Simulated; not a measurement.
# Ni4Hf2, a composed functional: a self-consistent calculation at fixed positions

Program: an electronic-structure code (development build), plane waves with its own PAW datasets. The cell is strained, with displaced atoms. It was generated, and needn't be a real material.

## Input

Lengths are in Å, energies in eV and positions fractional. Keys for the starting density, mixing and convergence are left out.

```yaml
crystal:
  lattice:
    - [0.00024, 3.403277, 3.422847]
    - [3.444247, -0.0079, 3.430986]
    - [3.432829, 3.399998, 0.003519]
  atoms:
    - { symbol: Ni, position: [0.597697, 0.604328, 0.652773] }
    - { symbol: Ni, position: [0.149373, 0.619852, 0.606068] }
    - { symbol: Ni, position: [0.692396, 0.604983, 0.053463] }
    - { symbol: Ni, position: [0.670558, 0.125609, 0.577688] }
    - { symbol: Hf, position: [0.023351, 0.025537, 0.9939] }
    - { symbol: Hf, position: [0.244412, 0.280307, 0.22704] }
kpoints:
  mp_grid: { grid: [5, 5, 5], shift: [0.5, 0.0, 0.5] }
magnetization:
  spin_polarized: false
scf:
  occupations: { method: fermi_dirac, width: 0.0141 }
  lower_state_search: "off"
hamiltonian:
  pseudopotentials: { kind: paw }
  xc: { exchange: { b88: 0.38, slater: 0.62 }, correlation: lyp }
basis:
  ecutwfc: 420
```

## Result

- Free energy: -54173.9023 eV per cell, -9028.9837 eV per atom (its zero depends on the PAW datasets)
- Energy extrapolated to zero smearing: -54173.9006 eV per cell
- Valence electrons: 124
- k-points at the start of the run: 63
- Spin: not polarised

Electrons near each atom are the smooth valence density's integral over a sphere (radii in Å: Ni 1.38, Hf 1.40). The spheres may overlap, only waves up to 11 Å⁻¹ are summed, and the values aren't ionic charges.

| Atom | Electrons |
|---|---|
| Ni 1 | 18.18 |
| Ni 2 | 18.23 |
| Ni 3 | 18.28 |
| Ni 4 | 18.11 |
| Hf 5 | 24.22 |
| Hf 6 | 24.21 |

Long-wave Fourier components of the smooth valence density, as its integral over the cell times exp(-iG·r), in electrons:

| h k l | d, Å | Re | Im |
|---|---|---|---|
| 0 1 0 | 3.963 | -8.35 | -4.95 |
| 1 1 1 | 3.951 | -1.42 | -6.96 |
| 1 0 0 | 3.951 | 4.64 | 0.89 |
| 0 0 1 | 3.946 | 3.39 | 4.73 |
| 0 1 1 | 3.438 | -10.7 | -4.21 |
| 1 1 0 | 3.425 | 5.31 | -2.22 |
| 1 0 1 | 3.406 | 0.44 | -5.43 |
| 1 2 1 | 2.431 | 27.8 | -8.55 |
| 1 -1 0 | 2.424 | 28.0 | 3.32 |
| 1 0 -1 | 2.422 | 31.1 | 5.63 |
| 0 1 -1 | 2.417 | 28.8 | 2.23 |
| 1 1 2 | 2.416 | 30.3 | -2.59 |
| 2 1 1 | 2.413 | 27.8 | -13.8 |
| 0 2 1 | 2.075 | 32.3 | 24.6 |

This state isn't known to be the ground state.
